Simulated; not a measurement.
# Sb2Eu2Ag2, PBE: a self-consistent calculation at fixed positions

Program: an electronic-structure code (development build), plane waves with its own PAW datasets. The cell is strained, with displaced atoms. It was generated, and needn't be a real material.

## Input

Lengths are in Å, energies in eV and positions fractional. Keys for the starting density, mixing and convergence are left out.

```yaml
crystal:
  lattice:
    - [2.315919, 4.031019, -0.010022]
    - [-2.337646, 4.043562, -0.005186]
    - [-0.008424, -0.015295, 8.119237]
  atoms:
    - { symbol: Sb, position: [0.337277, 0.360741, 0.249734] }
    - { symbol: Sb, position: [0.646214, 0.745926, 0.78326] }
    - { symbol: Eu, position: [0.017809, 0.987946, 0.974923] }
    - { symbol: Eu, position: [0.958345, 0.027278, 0.535762] }
    - { symbol: Ag, position: [0.38461, 0.284493, 0.712368] }
    - { symbol: Ag, position: [0.652222, 0.725954, 0.200354] }
kpoints:
  mp_grid: { grid: [5, 5, 3], shift: [0.0, 0.5, 0.0] }
magnetization:
  spin_polarized: false
scf:
  occupations: { method: fermi_dirac }
  lower_state_search: "off"
hamiltonian:
  pseudopotentials: { kind: paw }
  xc: pbe
basis:
  ecutwfc: 420
```

## Result

- Free energy: -45671.7284 eV per cell, -7611.9547 eV per atom (its zero depends on the PAW datasets)
- Energy extrapolated to zero smearing: -45670.8513 eV per cell
- Valence electrons: 102
- k-points at the start of the run: 38
- Spin: not polarised

Electrons near each atom are the smooth valence density's integral over a sphere (radii in Å: Sb 1.40, Eu 1.40, Ag 1.40). The spheres may overlap, only waves up to 11 Å⁻¹ are summed, and the values aren't ionic charges.

| Atom | Electrons |
|---|---|
| Sb 1 | 13.20 |
| Sb 2 | 13.53 |
| Eu 3 | 14.82 |
| Eu 4 | 14.78 |
| Ag 5 | 18.44 |
| Ag 6 | 18.18 |

Long-wave Fourier components of the smooth valence density, as its integral over the cell times exp(-iG·r), in electrons:

| h k l | d, Å | Re | Im |
|---|---|---|---|
| 0 0 1 | 8.119 | 4.40 | 5.90 |
| 0 0 2 | 4.060 | -24.3 | -12.7 |
| 0 1 0 | 4.041 | 11.0 | 1.65 |
| 1 1 0 | 4.037 | -6.27 | 6.91 |
| 1 0 0 | 4.022 | -8.78 | 3.45 |
| 1 1 -1 | 3.620 | 2.59 | -11.4 |
| 0 1 -1 | 3.618 | -8.94 | 2.75 |
| 0 1 1 | 3.618 | 9.51 | 22.1 |
| 1 0 -1 | 3.610 | -3.85 | 2.48 |
| 1 1 1 | 3.610 | -8.57 | -5.85 |
| 1 0 1 | 3.599 | 2.14 | 4.30 |
| 1 1 -2 | 2.868 | 35.7 | -9.35 |
| 0 1 -2 | 2.864 | 29.1 | -2.28 |
| 0 1 2 | 2.864 | 23.5 | -0.16 |

This state isn't known to be the ground state.
